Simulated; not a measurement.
# O4, r2SCAN: a self-consistent calculation at fixed positions

Program: an electronic-structure code (development build), plane waves with its own PAW datasets. The cell is a known structure type with other elements put in, then strained and with its atoms displaced. It was generated, and needn't be a real material.

## Input

Lengths are in Å, energies in eV and positions fractional. Keys for the starting density, mixing and convergence are left out.

```yaml
crystal:
  lattice:
    - [2.494343, 1.505091, 0.003637]
    - [2.475959, -1.474264, -0.000698]
    - [1.383111, -0.000802, -6.346628]
  atoms:
    - { symbol: O, position: [0.583907, 0.001796, 0.901389] }
    - { symbol: O, position: [0.016102, 0.381324, 0.587178] }
    - { symbol: O, position: [0.410201, 0.994691, 0.085763] }
    - { symbol: O, position: [0.905967, 0.639144, 0.397913] }
kpoints:
  mp_grid: { grid: [7, 7, 3], shift: [0.5, 0.5, 0.0] }
magnetization:
  spin_polarized: false
scf:
  occupations: { method: fermi_dirac }
  lower_state_search: "off"
hamiltonian:
  pseudopotentials: { kind: paw }
  xc: r2scan
basis:
  ecutwfc: 500
```

## Result

- Free energy: -2261.4354 eV per cell, -565.3588 eV per atom (its zero depends on the PAW datasets)
- Energy extrapolated to zero smearing: -2261.3329 eV per cell
- Valence electrons: 24
- k-points at the start of the run: 74
- Spin: not polarised

Electrons near each atom are the smooth valence density's integral over a sphere (radii in Å: O 0.95). The spheres may overlap, only waves up to 11 Å⁻¹ are summed, and the values aren't ionic charges.

| Atom | Electrons |
|---|---|
| O 1 | 5.87 |
| O 2 | 5.60 |
| O 3 | 5.87 |
| O 4 | 5.60 |

Long-wave Fourier components of the smooth valence density, as its integral over the cell times exp(-iG·r), in electrons:

| h k l | d, Å | Re | Im |
|---|---|---|---|
| 0 0 1 | 6.347 | 0.03 | -0.06 |
| 0 0 2 | 3.174 | 6.43 | 0.56 |
| 1 0 0 | 2.554 | 0.43 | 1.57 |
| 0 1 0 | 2.525 | 2.33 | 0.41 |
| 1 0 1 | 2.464 | -11.2 | -1.63 |
| 1 1 1 | 2.448 | -0.24 | 1.09 |
| 0 1 1 | 2.443 | 13.0 | 0.19 |
| 1 1 0 | 2.428 | -12.2 | -1.31 |
| 1 0 -1 | 2.285 | -9.11 | -1.20 |
| 0 1 -1 | 2.260 | 6.42 | -0.27 |
| 1 1 2 | 2.163 | -9.67 | -1.84 |
| 1 1 -1 | 2.123 | 0.47 | 0.42 |
| 0 0 3 | 2.116 | 0.21 | 0.05 |
| 1 0 2 | 2.105 | -4.86 | -0.46 |

This state isn't known to be the ground state.
